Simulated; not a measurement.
# C3NF7, a composed functional: a self-consistent calculation at fixed positions

Program: an electronic-structure code (development build), plane waves with its own PAW datasets. The system is an isolated atom, molecule or cluster in a periodic box.

## Input

Lengths are in Å, energies in eV and positions fractional. Keys for the starting density, mixing and convergence are left out.

```yaml
crystal:
  lattice:
    - [14.324418, 0.0, 0.0]
    - [0.0, 14.01367, 0.0]
    - [0.0, 0.0, 15.477429]
  atoms:
    - { symbol: C, position: [0.469783799, 0.478177687, 0.484638154] }
    - { symbol: "N", position: [0.510562137, 0.553040171, 0.542638289] }
    - { symbol: C, position: [0.528935961, 0.458778179, 0.411351894] }
    - { symbol: C, position: [0.580313798, 0.534431242, 0.596045395] }
    - { symbol: F, position: [0.384834781, 0.505473066, 0.465483804] }
    - { symbol: F, position: [0.456079557, 0.393368348, 0.530793693] }
    - { symbol: F, position: [0.541130425, 0.542729764, 0.367198115] }
    - { symbol: F, position: [0.490537865, 0.39854765, 0.356166011] }
    - { symbol: F, position: [0.61139022, 0.427175533, 0.434905188] }
    - { symbol: F, position: [0.615165219, 0.446831448, 0.60305447] }
    - { symbol: F, position: [0.613663491, 0.606631652, 0.643833989] }
kpoints:
  mp_grid: { grid: [1, 1, 1], shift: [0.0, 0.0, 0.0] }
magnetization:
  spin_polarized: false
scf:
  occupations: { method: cold, width: 0.0221 }
  lower_state_search: "off"
hamiltonian:
  pseudopotentials: { kind: paw }
  xc: { exchange: { rpw86: 0.7, pbe: 0.3 }, correlation: lda }
basis:
  ecutwfc: 420
```

## Result

- Free energy: -6919.9206 eV per cell, -629.0837 eV per atom (its zero depends on the PAW datasets)
- Energy extrapolated to zero smearing: -6919.9206 eV per cell
- Valence electrons: 66
- k-points at the start of the run: 1
- Spin: not polarised

Electrons near each atom are the smooth valence density's integral over a sphere (radii in Å: C 1.06, N 1.02, F 0.96). The spheres may overlap, only waves up to 11 Å⁻¹ are summed, and the values aren't ionic charges.

| Atom | Electrons |
|---|---|
| C 1 | 5.46 |
| N 2 | 5.33 |
| C 3 | 5.96 |
| C 4 | 5.37 |
| F 5 | 6.89 |
| F 6 | 6.81 |
| F 7 | 6.84 |
| F 8 | 6.88 |
| F 9 | 6.90 |
| F 10 | 6.83 |
| F 11 | 6.80 |

Long-wave Fourier components of the smooth valence density, as its integral over the cell times exp(-iG·r), in electrons:

| h k l | d, Å | Re | Im |
|---|---|---|---|
| 0 0 1 | 15.477 | -53.8 | -2.85 |
| 1 0 0 | 14.324 | -57.0 | 10.5 |
| 0 1 0 | 14.014 | -58.6 | -6.42 |
| 1 0 1 | 10.513 | 41.4 | -2.43 |
| 1 0 -1 | 10.513 | 51.3 | -10.9 |
| 0 1 1 | 10.388 | 42.4 | 9.31 |
| 0 1 -1 | 10.388 | 53.6 | 3.26 |
| 1 1 0 | 10.017 | 49.0 | -2.90 |
| 1 -1 0 | 10.017 | 51.9 | -15.1 |
| 1 1 1 | 8.410 | -31.8 | -6.22 |
| 1 1 -1 | 8.410 | -49.7 | 6.15 |
| 1 -1 1 | 8.410 | -42.4 | 9.40 |
| 1 -1 -1 | 8.410 | -41.2 | 13.5 |
| 0 0 2 | 7.739 | 25.3 | 3.58 |

This state isn't known to be the ground state.
